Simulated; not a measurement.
# SrAs2Cu4, a composed functional: a self-consistent calculation at fixed positions

Program: an electronic-structure code (development build), plane waves with its own PAW datasets. The cell matches entry 1521016 of the Crystallography Open Database, at 1.012 times its volume per atom.

## Input

Lengths are in Å, energies in eV and positions fractional. Keys for the starting density, mixing and convergence are left out.

```yaml
crystal:
  lattice:
    - [2.109544, 3.653833, 0.0]
    - [-2.109544, 3.653833, 0.0]
    - [0.0, -2.435889, 7.847253]
  atoms:
    - { symbol: Sr, position: [0.0, 0.0, 0.0] }
    - { symbol: As, position: [0.2474, 0.2474, 0.7422] }
    - { symbol: As, position: [0.7526, 0.7526, 0.2578] }
    - { symbol: Cu, position: [0.1434, 0.1434, 0.4302] }
    - { symbol: Cu, position: [0.8566, 0.8566, 0.5698] }
    - { symbol: Cu, position: [0.4385, 0.4385, 0.3155] }
    - { symbol: Cu, position: [0.5615, 0.5615, 0.6845] }
kpoints:
  mp_grid: { grid: [3, 3, 1], shift: [0, 0, 0] }
magnetization:
  spin_polarized: false
scf:
  occupations: { method: fermi_dirac, width: 0.0917 }
hamiltonian:
  pseudopotentials: { kind: paw }
  xc:
    exchange: pbe
    correlation: pbe
    exx: { coeff: 0.329, omega: 0.225 }
basis:
  ecutwfc: 420
```

## Result

The hybrid ran on the mesh above. Its free energy and density were then corrected to a 5×5×3 mesh, by adding the change that a PBE run showed between the two meshes.

- Free energy: -39761.9439 eV per cell, -5680.2777 eV per atom (its zero depends on the PAW datasets)
- Valence electrons: 116
- k-points at the start of the run: 4
- Spin: not polarised

Electrons near each atom are the smooth valence density's integral over a sphere (radii in Å: Sr 1.40, As 1.40, Cu 1.40). The spheres may overlap, only waves up to 11 Å⁻¹ are summed, and the values aren't ionic charges.

| Atom | Electrons |
|---|---|
| Sr 1 | 8.02 |
| As 2 | 14.27 |
| As 3 | 14.27 |
| Cu 4 | 18.67 |
| Cu 5 | 18.67 |
| Cu 6 | 18.71 |
| Cu 7 | 18.71 |

Long-wave Fourier components of the smooth valence density, as its integral over the cell times exp(-iG·r), in electrons:

| h k l | d, Å | Re | Im |
|---|---|---|---|
| 0 0 1 | 7.847 | -40.2 | 0.00 |
| 0 0 2 | 3.924 | -18.7 | 0.00 |
| 0 1 0 | 3.611 | -3.64 | 0.00 |
| 1 0 0 | 3.611 | -3.64 | 0.00 |
| 1 1 -1 | 3.611 | -3.63 | 0.00 |
| 0 1 -1 | 3.490 | -1.56 | 0.00 |
| 1 1 0 | 3.490 | -1.55 | 0.00 |
| 1 0 -1 | 3.490 | -1.56 | 0.00 |
| 0 1 1 | 3.104 | -0.46 | 0.00 |
| 1 0 1 | 3.104 | -0.46 | 0.00 |
| 1 1 -2 | 3.104 | -0.49 | 0.00 |
| 0 1 -2 | 2.887 | 10.2 | 0.00 |
| 1 0 -2 | 2.887 | 10.2 | 0.00 |
| 1 1 1 | 2.887 | 10.2 | 0.00 |

This state isn't known to be the ground state.
